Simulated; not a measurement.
# Na2SSe3Sb2, r2SCAN: a self-consistent calculation at fixed positions

Program: an electronic-structure code (development build), plane waves with its own PAW datasets. The cell is a crystal's, with a point defect. It was generated, and needn't be a real material.

## Input

Lengths are in Å, energies in eV and positions fractional. Keys for the starting density, mixing and convergence are left out.

```yaml
crystal:
  lattice:
    - [5.94269, -0.010392, 0.001681]
    - [-0.017647, 5.968, -0.010693]
    - [-2.767324, -2.798209, 5.770616]
  atoms:
    - { symbol: Na, position: [0.393877, 0.636914, 0.777459] }
    - { symbol: Na, position: [0.685091, 0.432043, 0.259305] }
    - { symbol: S, position: [0.355177, 0.17235, 0.750102] }
    - { symbol: Se, position: [0.666547, 0.855315, 0.23241] }
    - { symbol: Sb, position: [0.112464, 0.871835, 0.236893] }
    - { symbol: Sb, position: [0.879668, 0.08595, 0.766107] }
    - { symbol: Se, position: [0.109421, 0.278827, 0.210936] }
    - { symbol: Se, position: [0.898985, 0.654622, 0.743936] }
kpoints:
  mp_grid: { grid: [4, 4, 3], shift: [0.5, 0.5, 0.5] }
magnetization:
  spin_polarized: false
scf:
  occupations: { method: fermi_dirac }
  lower_state_search: "off"
hamiltonian:
  pseudopotentials: { kind: paw }
  xc: r2scan
basis:
  ecutwfc: 500
```

## Result

- Free energy: -33320.6388 eV per cell, -4165.0799 eV per atom (its zero depends on the PAW datasets)
- Energy extrapolated to zero smearing: -33320.6385 eV per cell
- Valence electrons: 102
- k-points at the start of the run: 24
- Spin: not polarised

Electrons near each atom are the smooth valence density's integral over a sphere (radii in Å: Na 1.40, S 1.32, Se 1.40, Sb 1.40). The spheres may overlap, only waves up to 11 Å⁻¹ are summed, and the values aren't ionic charges.

| Atom | Electrons |
|---|---|
| Na 1 | 8.32 |
| Na 2 | 8.35 |
| S 3 | 5.16 |
| Se 4 | 15.08 |
| Sb 5 | 12.95 |
| Sb 6 | 12.95 |
| Se 7 | 15.18 |
| Se 8 | 15.11 |

Long-wave Fourier components of the smooth valence density, as its integral over the cell times exp(-iG·r), in electrons:

| h k l | d, Å | Re | Im |
|---|---|---|---|
| 0 0 1 | 5.766 | 7.71 | -9.00 |
| 0 1 0 | 5.364 | 7.01 | 9.92 |
| 1 0 0 | 5.355 | 20.9 | 10.7 |
| 0 1 -1 | 5.236 | 5.82 | 6.47 |
| 1 0 -1 | 5.208 | 7.23 | -3.68 |
| 1 -1 0 | 4.221 | 17.1 | 6.35 |
| 1 1 -1 | 4.197 | 15.7 | -9.31 |
| 1 1 0 | 3.468 | -3.94 | -4.56 |
| 1 -1 1 | 3.412 | 5.17 | 0.19 |
| 1 -1 -1 | 3.401 | -0.60 | 11.6 |
| 1 1 -2 | 3.323 | 5.30 | -7.13 |
| 1 0 1 | 3.279 | -1.93 | -0.37 |
| 0 1 1 | 3.276 | -3.72 | -7.67 |
| 0 1 -2 | 3.189 | -1.61 | -7.86 |

This state isn't known to be the ground state.
